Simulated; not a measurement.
# Si2Co2Pr, r2SCAN: a self-consistent calculation at fixed positions

Program: an electronic-structure code (development build), plane waves with its own PAW datasets. The cell is a known structure type with other elements put in, at an estimated volume. It was generated, and needn't be a real material.

## Input

Lengths are in Å, energies in eV and positions fractional. Keys for the starting density, mixing and convergence are left out.

```yaml
crystal:
  lattice:
    - [0.0, 4.006559, 0.0]
    - [4.006559, 0.0, 0.0]
    - [2.003279, 2.003279, -5.021568]
  atoms:
    - { symbol: Si, position: [0.38, 0.38, 0.24] }
    - { symbol: Si, position: [0.62, 0.62, 0.76] }
    - { symbol: Co, position: [0.75, 0.25, 0.5] }
    - { symbol: Co, position: [0.25, 0.75, 0.5] }
    - { symbol: Pr, position: [0.0, 0.0, 0.0] }
kpoints:
  mp_grid: { grid: [5, 5, 4], shift: [0.5, 0.5, 0.5] }
magnetization:
  spin_polarized: false
scf:
  occupations: { method: fermi_dirac }
  lower_state_search: standard
hamiltonian:
  pseudopotentials: { kind: paw }
  xc: r2scan
basis:
  ecutwfc: 500
```

## Result

- Free energy: -18491.8246 eV per cell, -3698.3649 eV per atom (its zero depends on the PAW datasets)
- Energy extrapolated to zero smearing: -18491.6760 eV per cell
- Valence electrons: 55
- k-points at the start of the run: 30
- Spin: not polarised

Electrons near each atom are the smooth valence density's integral over a sphere (radii in Å: Si 1.40, Co 1.39, Pr 1.40). The spheres may overlap, only waves up to 11 Å⁻¹ are summed, and the values aren't ionic charges.

| Atom | Electrons |
|---|---|
| Si 1 | 3.68 |
| Si 2 | 3.68 |
| Co 3 | 16.78 |
| Co 4 | 16.78 |
| Pr 5 | 10.41 |

Long-wave Fourier components of the smooth valence density, as its integral over the cell times exp(-iG·r), in electrons:

| h k l | d, Å | Re | Im |
|---|---|---|---|
| 0 0 1 | 5.022 | -20.7 | 0.00 |
| 0 1 1 | 3.721 | 4.67 | 0.00 |
| 1 0 1 | 3.721 | 4.67 | 0.00 |
| 0 1 0 | 3.721 | 4.67 | 0.00 |
| 1 0 0 | 3.721 | 4.67 | 0.00 |
| 1 1 1 | 2.833 | -17.7 | 0.00 |
| 1 -1 0 | 2.833 | -17.7 | 0.00 |
| 0 1 2 | 2.569 | 5.05 | 0.00 |
| 0 1 -1 | 2.569 | 5.05 | 0.00 |
| 1 0 2 | 2.569 | 5.05 | 0.00 |
| 1 0 -1 | 2.569 | 5.05 | 0.00 |
| 0 0 2 | 2.511 | 25.6 | 0.00 |
| 1 1 2 | 2.467 | 26.4 | 0.00 |
| 1 -1 1 | 2.467 | 26.4 | 0.00 |

This state isn't known to be the ground state.
